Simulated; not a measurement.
# Pt3MgPr, a composed functional: a self-consistent calculation at fixed positions

Program: an electronic-structure code (development build), plane waves with its own PAW datasets. The cell is a known structure type with other elements put in, at an estimated volume. It was generated, and needn't be a real material.

## Input

Lengths are in Å, energies in eV and positions fractional. Keys for the starting density, mixing and convergence are left out.

```yaml
crystal:
  lattice:
    - [4.193212, 0.0, 0.0]
    - [0.0, 4.193212, 0.0]
    - [0.0, 0.0, 5.312102]
  atoms:
    - { symbol: Pt, position: [0.0, 0.5, 0.5] }
    - { symbol: Pt, position: [0.5, 0.0, 0.5] }
    - { symbol: Mg, position: [0.5, 0.5, 0.665] }
    - { symbol: Pr, position: [0.0, 0.0, 0.0] }
    - { symbol: Pt, position: [0.5, 0.5, 0.1076] }
kpoints:
  mp_grid: { grid: [4, 4, 4], shift: [0.0, 0.0, 0.5] }
magnetization:
  spin_polarized: false
scf:
  occupations: { method: fermi_dirac }
  lower_state_search: "off"
hamiltonian:
  pseudopotentials: { kind: paw }
  xc: { exchange: { rpw86: 0.58, pbe: 0.42 }, correlation: pbe }
basis:
  ecutwfc: 420
```

## Result

- Free energy: -46604.7056 eV per cell, -9320.9411 eV per atom (its zero depends on the PAW datasets)
- Energy extrapolated to zero smearing: -46604.4796 eV per cell
- Valence electrons: 77
- k-points at the start of the run: 12
- Spin: not polarised

Electrons near each atom are the smooth valence density's integral over a sphere (radii in Å: Pt 1.40, Mg 1.40, Pr 1.40). The spheres may overlap, only waves up to 11 Å⁻¹ are summed, and the values aren't ionic charges.

| Atom | Electrons |
|---|---|
| Pt 1 | 17.07 |
| Pt 2 | 17.07 |
| Mg 3 | 10.64 |
| Pr 4 | 10.35 |
| Pt 5 | 17.05 |

Long-wave Fourier components of the smooth valence density, as its integral over the cell times exp(-iG·r), in electrons:

| h k l | d, Å | Re | Im |
|---|---|---|---|
| 0 0 1 | 5.312 | -13.4 | -1.90 |
| 0 1 0 | 4.193 | -13.9 | 0.00 |
| 1 0 0 | 4.193 | -13.9 | 0.00 |
| 0 1 1 | 3.291 | 0.82 | 0.89 |
| 0 1 -1 | 3.291 | 0.82 | -0.89 |
| 1 0 1 | 3.291 | 0.82 | 0.89 |
| 1 0 -1 | 3.291 | 0.82 | -0.89 |
| 1 1 0 | 2.965 | 1.82 | 0.00 |
| 1 -1 0 | 2.965 | 1.82 | 0.00 |
| 0 0 2 | 2.656 | 22.7 | -15.3 |
| 1 1 1 | 2.589 | 26.9 | -0.10 |
| 1 1 -1 | 2.589 | 26.9 | 0.10 |
| 1 -1 1 | 2.589 | 26.9 | -0.10 |
| 1 -1 -1 | 2.589 | 26.9 | 0.10 |

This state isn't known to be the ground state.
